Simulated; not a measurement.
# H8Br2N4Zn, PBE: a self-consistent calculation at fixed positions

Program: an electronic-structure code (development build), plane waves with its own PAW datasets. The cell is a known structure type with other elements put in, at an estimated volume. It was generated, and needn't be a real material.

## Input

Lengths are in Å, energies in eV and positions fractional. Keys for the starting density, mixing and convergence are left out.

```yaml
crystal:
  lattice:
    - [4.552262, 4.010447, 0.0]
    - [4.552262, -4.010447, 0.0]
    - [1.119867, 0.0, -4.029912]
  atoms:
    - { symbol: H, position: [0.325, 0.999, 0.464] }
    - { symbol: H, position: [0.001, 0.675, 0.536] }
    - { symbol: H, position: [0.675, 0.001, 0.536] }
    - { symbol: H, position: [0.999, 0.325, 0.464] }
    - { symbol: Br, position: [0.2868, 0.2868, 0.0] }
    - { symbol: Br, position: [0.7132, 0.7132, 0.0] }
    - { symbol: "N", position: [0.239, 0.855, 0.619] }
    - { symbol: "N", position: [0.145, 0.761, 0.381] }
    - { symbol: "N", position: [0.761, 0.145, 0.381] }
    - { symbol: "N", position: [0.855, 0.239, 0.619] }
    - { symbol: H, position: [0.384, 0.734, 0.67] }
    - { symbol: H, position: [0.266, 0.616, 0.33] }
    - { symbol: H, position: [0.616, 0.266, 0.33] }
    - { symbol: H, position: [0.734, 0.384, 0.67] }
    - { symbol: Zn, position: [0.0, 0.0, 0.0] }
kpoints:
  mp_grid: { grid: [3, 3, 5], shift: [0.0, 0.0, 0.5] }
magnetization:
  spin_polarized: false
scf:
  occupations: { method: cold, width: 0.1621 }
  lower_state_search: "off"
hamiltonian:
  pseudopotentials: { kind: paw }
  xc: pbe
basis:
  ecutwfc: 420
```

## Result

- Free energy: -10551.9661 eV per cell, -703.4644 eV per atom (its zero depends on the PAW datasets)
- Energy extrapolated to zero smearing: -10551.9661 eV per cell
- Valence electrons: 54
- k-points at the start of the run: 16
- Spin: not polarised

Electrons near each atom are the smooth valence density's integral over a sphere (radii in Å: H 0.66, Br 1.40, N 1.02, Zn 1.40). The spheres may overlap, only waves up to 11 Å⁻¹ are summed, and the values aren't ionic charges.

| Atom | Electrons |
|---|---|
| H 1 | 0.84 |
| H 2 | 0.84 |
| H 3 | 0.84 |
| H 4 | 0.84 |
| Br 5 | 6.13 |
| Br 6 | 6.13 |
| N 7 | 5.31 |
| N 8 | 5.31 |
| N 9 | 5.31 |
| N 10 | 5.31 |
| H 11 | 0.83 |
| H 12 | 0.83 |
| H 13 | 0.83 |
| H 14 | 0.83 |
| Zn 15 | 11.36 |

Long-wave Fourier components of the smooth valence density, as its integral over the cell times exp(-iG·r), in electrons:

| h k l | d, Å | Re | Im |
|---|---|---|---|
| 0 1 0 | 5.919 | 13.8 | 0.00 |
| 1 0 0 | 5.919 | 13.8 | 0.00 |
| 1 1 0 | 4.386 | 16.0 | 0.00 |
| 0 0 1 | 4.030 | 2.79 | 0.00 |
| 1 -1 0 | 4.010 | 3.37 | 0.00 |
| 0 1 1 | 3.652 | 3.99 | 0.00 |
| 1 0 1 | 3.652 | 3.99 | 0.00 |
| 1 1 1 | 3.466 | 0.51 | 0.00 |
| 0 1 -1 | 3.082 | 3.17 | 0.00 |
| 1 0 -1 | 3.082 | 3.17 | 0.00 |
| 0 2 0 | 2.960 | -5.46 | 0.00 |
| 2 0 0 | 2.960 | -5.46 | 0.00 |
| 1 -1 1 | 2.843 | 21.8 | 0.00 |
| 1 -1 -1 | 2.843 | 21.8 | 0.00 |

This state isn't known to be the ground state.
